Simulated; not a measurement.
# Bi4Pt6S4, a composed functional: a self-consistent calculation at fixed positions

Program: an electronic-structure code (development build), plane waves with its own PAW datasets. The cell matches entry 7128637 of the Crystallography Open Database, at 0.994 times its volume per atom.

## Input

Lengths are in Å, energies in eV and positions fractional. Keys for the starting density, mixing and convergence are left out.

```yaml
crystal:
  lattice:
    - [-4.19651397, 4.19651397, 4.19651397]
    - [4.19651397, -4.19651397, 4.19651397]
    - [4.19651397, 4.19651397, -4.19651397]
  atoms:
    - { symbol: Bi, position: [0.5, 0.0, 0.4864] }
    - { symbol: Bi, position: [0.0136, 0.0136, 0.0136] }
    - { symbol: Bi, position: [0.0, 0.4864, 0.5] }
    - { symbol: Bi, position: [0.4864, 0.5, 0.0] }
    - { symbol: Pt, position: [0.25, 0.5367, 0.2867] }
    - { symbol: Pt, position: [0.75, 0.9633, 0.2133] }
    - { symbol: Pt, position: [0.2867, 0.25, 0.5367] }
    - { symbol: Pt, position: [0.2133, 0.75, 0.9633] }
    - { symbol: Pt, position: [0.5367, 0.2867, 0.25] }
    - { symbol: Pt, position: [0.9633, 0.2133, 0.75] }
    - { symbol: S, position: [0.9484, 0.5, 0.0] }
    - { symbol: S, position: [0.0, 0.9484, 0.5] }
    - { symbol: S, position: [0.5516, 0.5516, 0.5516] }
    - { symbol: S, position: [0.5, 0.0, 0.9484] }
kpoints:
  mp_grid: { grid: [3, 3, 3], shift: [0.0, 0.0, 0.0] }
magnetization:
  spin_polarized: false
scf:
  occupations: { method: fermi_dirac, width: 0.0886 }
  lower_state_search: "off"
hamiltonian:
  pseudopotentials: { kind: paw }
  xc: { exchange: r2scan, correlation: pbe }
basis:
  ecutwfc: 500
```

## Result

- Free energy: -128475.0006 eV per cell, -9176.7858 eV per atom (its zero depends on the PAW datasets)
- Energy extrapolated to zero smearing: -128474.9577 eV per cell
- Valence electrons: 192
- k-points at the start of the run: 4
- Spin: not polarised

Electrons near each atom are the smooth valence density's integral over a sphere (radii in Å: Bi 1.40, Pt 1.40, S 1.32). The spheres may overlap, only waves up to 11 Å⁻¹ are summed, and the values aren't ionic charges.

| Atom | Electrons |
|---|---|
| Bi 1 | 12.76 |
| Bi 2 | 12.76 |
| Bi 3 | 12.76 |
| Bi 4 | 12.76 |
| Pt 5 | 17.18 |
| Pt 6 | 17.18 |
| Pt 7 | 17.18 |
| Pt 8 | 17.18 |
| Pt 9 | 17.18 |
| Pt 10 | 17.18 |
| S 11 | 5.60 |
| S 12 | 5.60 |
| S 13 | 5.60 |
| S 14 | 5.60 |

Long-wave Fourier components of the smooth valence density, as its integral over the cell times exp(-iG·r), in electrons:

| h k l | d, Å | Re | Im |
|---|---|---|---|
| 0 0 1 | 5.935 | 0.00 | -22.3 |
| 0 1 0 | 5.935 | 0.00 | -22.3 |
| 0 1 -1 | 5.935 | 0.00 | 22.3 |
| 1 0 0 | 5.935 | 0.00 | -22.3 |
| 1 0 -1 | 5.935 | 0.00 | -22.3 |
| 1 -1 0 | 5.935 | 0.00 | 22.3 |
| 1 1 -1 | 4.197 | 2.05 | 0.00 |
| 1 -1 1 | 4.197 | 2.05 | 0.00 |
| 1 -1 -1 | 4.197 | 2.05 | 0.00 |
| 0 2 -1 | 3.426 | -10.1 | 25.8 |
| 1 1 0 | 3.426 | 10.1 | 25.8 |
| 1 1 -2 | 3.426 | -10.1 | -25.8 |
| 2 0 -1 | 3.426 | 10.1 | -25.8 |
| 0 1 1 | 3.426 | 10.1 | 25.8 |

This state isn't known to be the ground state.
